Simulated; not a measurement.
# Si2Co4Gd2C4B2N2, r2SCAN: a self-consistent calculation at fixed positions

Program: an electronic-structure code (development build), plane waves with its own PAW datasets. The cell is a stack of two films. It was generated, and needn't be a real material.

## Input

Lengths are in Å, energies in eV and positions fractional. Keys for the starting density, mixing and convergence are left out.

```yaml
crystal:
  lattice:
    - [3.832384, -0.018732, -0.009875]
    - [0.024639, -5.038045, -0.052451]
    - [-0.025715, 0.103836, 10.117918]
  atoms:
    - { symbol: Si, position: [0.727525, 0.833095, 0.474657] }
    - { symbol: Si, position: [0.75384, 0.334855, 0.638598] }
    - { symbol: Co, position: [0.234028, 0.58916, 0.552277] }
    - { symbol: Co, position: [0.248271, 0.096853, 0.558543] }
    - { symbol: Co, position: [0.230262, 0.831375, 0.332751] }
    - { symbol: Co, position: [0.267366, 0.333854, 0.073777] }
    - { symbol: Gd, position: [0.736657, 0.824536, 0.071522] }
    - { symbol: Gd, position: [0.762726, 0.323463, 0.331019] }
    - { symbol: C, position: [0.670317, 0.503893, 0.779399] }
    - { symbol: C, position: [0.170956, 0.261259, 0.903562] }
    - { symbol: B, position: [0.158755, 0.755907, 0.90025] }
    - { symbol: B, position: [0.644868, 0.006274, 0.774936] }
    - { symbol: "N", position: [0.405985, 0.020448, 0.895947] }
    - { symbol: "N", position: [0.412972, 0.511418, 0.903893] }
    - { symbol: C, position: [0.896648, 0.748342, 0.769854] }
    - { symbol: C, position: [0.906026, 0.26669, 0.780984] }
kpoints:
  mp_grid: { grid: [5, 4, 2], shift: [0.5, 0.0, 0.0] }
magnetization:
  spin_polarized: false
scf:
  occupations: { method: fermi_dirac }
  lower_state_search: standard
hamiltonian:
  pseudopotentials: { kind: paw }
  xc: r2scan
basis:
  ecutwfc: 500
```

## Result

- Free energy: -42561.8350 eV per cell, -2660.1147 eV per atom (its zero depends on the PAW datasets)
- Energy extrapolated to zero smearing: -42561.5604 eV per cell
- Valence electrons: 144
- k-points at the start of the run: 22
- Spin: not polarised

Electrons near each atom are the smooth valence density's integral over a sphere (radii in Å: Si 1.40, Co 1.39, Gd 1.40, C 1.06, B 1.15, N 1.02). The spheres may overlap, only waves up to 11 Å⁻¹ are summed, and the values aren't ionic charges.

| Atom | Electrons |
|---|---|
| Si 1 | 3.61 |
| Si 2 | 5.21 |
| Co 3 | 16.81 |
| Co 4 | 16.85 |
| Co 5 | 16.59 |
| Co 6 | 16.90 |
| Gd 7 | 15.93 |
| Gd 8 | 15.87 |
| C 9 | 4.65 |
| C 10 | 4.41 |
| B 11 | 3.61 |
| B 12 | 3.63 |
| N 13 | 5.32 |
| N 14 | 5.23 |
| C 15 | 4.20 |
| C 16 | 4.67 |

Long-wave Fourier components of the smooth valence density, as its integral over the cell times exp(-iG·r), in electrons:

| h k l | d, Å | Re | Im |
|---|---|---|---|
| 0 0 1 | 10.116 | -7.83 | -6.96 |
| 0 0 2 | 5.058 | 21.1 | -1.89 |
| 0 1 0 | 5.037 | -2.09 | -1.71 |
| 0 1 -1 | 4.547 | -5.02 | 0.12 |
| 0 1 1 | 4.472 | 0.92 | -4.52 |
| 1 0 0 | 3.832 | -0.37 | -28.1 |
| 0 1 -2 | 3.607 | 2.97 | -2.45 |
| 1 0 -1 | 3.590 | -11.4 | 18.4 |
| 1 0 1 | 3.578 | -4.00 | 16.5 |
| 0 1 2 | 3.533 | -4.06 | 2.59 |
| 0 0 3 | 3.372 | 8.62 | 1.69 |
| 1 1 0 | 3.064 | -1.82 | 0.55 |
| 1 0 -2 | 3.062 | 6.34 | -26.5 |
| 1 0 2 | 3.047 | -15.8 | -26.7 |

This state isn't known to be the ground state.
